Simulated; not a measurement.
# Be4O4, a composed functional: a self-consistent calculation at fixed positions

Program: an electronic-structure code (development build), plane waves with its own PAW datasets. The cell is a slab in vacuum. It was generated, and needn't be a real material.

## Input

Lengths are in Å, energies in eV and positions fractional. Keys for the starting density, mixing and convergence are left out.

```yaml
crystal:
  lattice:
    - [5.093816, 0.0, 0.0]
    - [-0.703647, 2.571705, 0.0]
    - [0.0, 0.0, 20.09038367]
  atoms:
    - { symbol: Be, position: [0.138793, 0.106174, 0.46260126] }
    - { symbol: Be, position: [0.354869, 0.71666, 0.56279789] }
    - { symbol: Be, position: [0.653982, 0.353899, 0.47992065] }
    - { symbol: Be, position: [0.880374, 0.937404, 0.57691201] }
    - { symbol: O, position: [0.424042, 0.263566, 0.42308799] }
    - { symbol: O, position: [0.643285, 0.84268, 0.52153027] }
    - { symbol: O, position: [0.976956, 0.533536, 0.44053472] }
    - { symbol: O, position: [0.164114, 0.10949, 0.53965153] }
kpoints:
  mp_grid: { grid: [4, 7, 1], shift: [0.0, 0.5, 0.0] }
magnetization:
  spin_polarized: false
scf:
  occupations: { method: fermi_dirac }
  lower_state_search: "off"
hamiltonian:
  pseudopotentials: { kind: paw }
  xc: { exchange: r2scan, correlation: pbesol }
efield:
  axis: 3
  dipole_correction: true
  amplitude: -0.038
basis:
  ecutwfc: 500
```

## Result

- Free energy: -2658.1199 eV per cell, -332.2650 eV per atom (its zero depends on the PAW datasets)
- Energy extrapolated to zero smearing: -2658.0666 eV per cell
- Valence electrons: 32
- k-points at the start of the run: 15
- Spin: not polarised

Electrons near each atom are the smooth valence density's integral over a sphere (radii in Å: Be 1.31, O 0.95). The spheres may overlap, only waves up to 11 Å⁻¹ are summed, and the values aren't ionic charges.

| Atom | Electrons |
|---|---|
| Be 1 | 5.12 |
| Be 2 | 3.25 |
| Be 3 | 4.74 |
| Be 4 | 3.14 |
| O 5 | 5.56 |
| O 6 | 6.01 |
| O 7 | 5.78 |
| O 8 | 5.97 |

Long-wave Fourier components of the smooth valence density, as its integral over the cell times exp(-iG·r), in electrons:

| h k l | d, Å | Re | Im |
|---|---|---|---|
| 0 0 1 | 20.090 | -29.8 | -1.84 |
| 0 0 2 | 10.045 | 23.8 | 3.20 |
| 0 0 3 | 6.697 | -15.7 | -3.57 |
| 0 0 4 | 5.023 | 7.45 | 2.57 |
| 1 0 0 | 4.913 | 0.36 | -2.02 |
| 1 0 1 | 4.773 | -0.89 | 2.26 |
| 1 0 -1 | 4.773 | 0.09 | 1.18 |
| 1 0 2 | 4.414 | 1.17 | -1.60 |
| 1 0 -2 | 4.414 | -0.19 | -0.16 |
| 0 0 5 | 4.018 | -0.55 | -0.23 |
| 1 0 3 | 3.961 | -0.95 | -0.01 |
| 1 0 -3 | 3.961 | -0.09 | -0.71 |
| 1 0 4 | 3.512 | 0.20 | 2.24 |
| 1 0 -4 | 3.512 | 0.51 | 1.25 |

This state isn't known to be the ground state.
